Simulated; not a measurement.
# Th4Te4, r2SCAN: a self-consistent calculation at fixed positions

Program: an electronic-structure code (development build), plane waves with its own PAW datasets. The cell is strained, with displaced atoms. It was generated, and needn't be a real material.

## Input

Lengths are in Å, energies in eV and positions fractional. Keys for the starting density, mixing and convergence are left out.

```yaml
crystal:
  lattice:
    - [7.92909, 0.34627, 0.150015]
    - [0.34627, 7.727079, -0.070834]
    - [0.075008, -0.035417, 3.832289]
  atoms:
    - { symbol: Th, position: [0.992575, 0.018093, 0.939264] }
    - { symbol: Th, position: [0.019631, 0.475284, 0.960297] }
    - { symbol: Th, position: [0.523882, 0.99868, 0.979396] }
    - { symbol: Th, position: [0.526195, 0.500624, 0.035716] }
    - { symbol: Te, position: [0.232533, 0.265569, 0.511867] }
    - { symbol: Te, position: [0.257607, 0.783354, 0.40694] }
    - { symbol: Te, position: [0.744631, 0.285079, 0.50981] }
    - { symbol: Te, position: [0.752472, 0.75571, 0.534104] }
kpoints:
  mp_grid: { grid: [3, 3, 5], shift: [0.0, 0.5, 0.5] }
magnetization:
  spin_polarized: false
scf:
  occupations: { method: gaussian, width: 0.0116 }
  lower_state_search: "off"
hamiltonian:
  pseudopotentials: { kind: paw }
  xc: r2scan
basis:
  ecutwfc: 500
```

## Result

- Free energy: -80965.1039 eV per cell, -10120.6380 eV per atom (its zero depends on the PAW datasets)
- Energy extrapolated to zero smearing: -80965.1036 eV per cell
- Valence electrons: 112
- k-points at the start of the run: 23
- Spin: not polarised

Electrons near each atom are the smooth valence density's integral over a sphere (radii in Å: Th 1.40, Te 1.40). The spheres may overlap, only waves up to 11 Å⁻¹ are summed, and the values aren't ionic charges.

| Atom | Electrons |
|---|---|
| Th 1 | 8.54 |
| Th 2 | 8.63 |
| Th 3 | 8.54 |
| Th 4 | 8.58 |
| Te 5 | 14.37 |
| Te 6 | 14.25 |
| Te 7 | 14.35 |
| Te 8 | 14.29 |

Long-wave Fourier components of the smooth valence density, as its integral over the cell times exp(-iG·r), in electrons:

| h k l | d, Å | Re | Im |
|---|---|---|---|
| 1 0 0 | 7.901 | 0.81 | 2.47 |
| 0 1 0 | 7.703 | -1.00 | -2.45 |
| 1 1 0 | 5.778 | -0.71 | -6.60 |
| 1 -1 0 | 5.286 | 0.50 | 1.08 |
| 2 0 0 | 3.950 | -22.7 | -6.56 |
| 0 2 0 | 3.852 | -20.6 | 13.2 |
| 0 0 1 | 3.830 | -20.8 | 0.77 |
| 2 1 0 | 3.649 | -3.68 | 0.84 |
| 1 2 0 | 3.590 | 0.53 | 1.44 |
| 1 0 1 | 3.501 | -8.71 | 3.65 |
| 0 1 -1 | 3.458 | -4.33 | -0.45 |
| 0 1 1 | 3.401 | 6.26 | 1.52 |
| 2 -1 0 | 3.395 | 5.32 | 3.91 |
| 1 0 -1 | 3.394 | 6.97 | -4.17 |

This state isn't known to be the ground state.
